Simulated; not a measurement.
# Dy2Sb4Os2, PBE +U: a self-consistent calculation at fixed positions

Program: an electronic-structure code (development build), plane waves with its own PAW datasets. The cell is a known structure type with other elements put in, at an estimated volume. It was generated, and needn't be a real material.

## Input

Lengths are in Å, energies in eV and positions fractional. Keys for the starting density, mixing and convergence are left out.

```yaml
crystal:
  lattice:
    - [4.16906253, 0.0, 0.0]
    - [0.0, 4.16906253, 0.0]
    - [0.0, 0.0, 10.21789698]
  atoms:
    - { symbol: Dy, position: [0.25, 0.25, 0.2651], spin: 5.0 }
    - { symbol: Dy, position: [0.75, 0.75, 0.7349], spin: -5.0 }
    - { symbol: Sb, position: [0.25, 0.25, 0.8148] }
    - { symbol: Sb, position: [0.75, 0.75, 0.1852] }
    - { symbol: Os, position: [0.75, 0.25, 0.0], spin: 2.0 }
    - { symbol: Os, position: [0.25, 0.75, 0.0], spin: -2.0 }
    - { symbol: Sb, position: [0.75, 0.25, 0.5] }
    - { symbol: Sb, position: [0.25, 0.75, 0.5] }
kpoints:
  mp_grid: { grid: [4, 4, 2], shift: [0.0, 0.0, 0.0] }
magnetization:
  spin_polarized: true
scf:
  occupations: { method: fermi_dirac }
hamiltonian:
  pseudopotentials: { kind: paw }
  xc: pbe
  hubbard:
    projectors: all-electron-ortho-atomic
    sites: [{ species: Dy, l: f, u_eff: 6.85 }]
basis:
  ecutwfc: 420
```

## Result

- Free energy: -69918.3664 eV per cell, -8739.7958 eV per atom (its zero depends on the PAW datasets)
- Energy extrapolated to zero smearing: -69918.2344 eV per cell
- Valence electrons: 132
- k-points at the start of the run: 20 (the crystal's symmetry wasn't imposed)
- Spin: collinear
- Total spin moment of the cell: about 0.0 μB

Electrons near each atom are the smooth valence density's integral over a sphere (radii in Å: Dy 1.40, Sb 1.40, Os 1.40). The spheres may overlap, only waves up to 11 Å⁻¹ are summed, and the values aren't ionic charges. The spin moments are the program's own, from other spheres that don't overlap.

| Atom | Electrons | Spin moment, μB |
|---|---|---|
| Dy 1 | 17.80 | 5.06 |
| Dy 2 | 17.80 | -5.06 |
| Sb 3 | 13.30 | 0.01 |
| Sb 4 | 13.30 | -0.01 |
| Os 5 | 14.66 | 0.00 |
| Os 6 | 14.66 | 0.00 |
| Sb 7 | 13.24 | 0.00 |
| Sb 8 | 13.24 | 0.00 |

Long-wave Fourier components of the smooth valence density, as its integral over the cell times exp(-iG·r), in electrons:

| h k l | d, Å | Re | Im |
|---|---|---|---|
| 0 0 1 | 10.218 | 9.67 | 0.00 |
| 0 0 2 | 5.109 | 1.33 | 0.00 |
| 0 1 1 | 3.860 | -9.57 | 0.00 |
| 0 1 -1 | 3.860 | 9.57 | 0.00 |
| 1 0 1 | 3.860 | -9.57 | 0.00 |
| 1 0 -1 | 3.860 | 9.57 | 0.00 |
| 0 0 3 | 3.406 | -9.84 | 0.00 |
| 0 1 2 | 3.230 | 18.6 | 0.00 |
| 0 1 -2 | 3.230 | -18.6 | 0.00 |
| 1 0 2 | 3.230 | 18.6 | 0.00 |
| 1 0 -2 | 3.230 | -18.6 | 0.00 |
| 1 1 0 | 2.948 | -6.71 | 0.00 |
| 1 -1 0 | 2.948 | 6.71 | 0.00 |
| 1 1 1 | 2.832 | -4.33 | 0.00 |

This state isn't known to be the ground state. An open f shell has many self-consistent states, and a run often ends in a higher one.
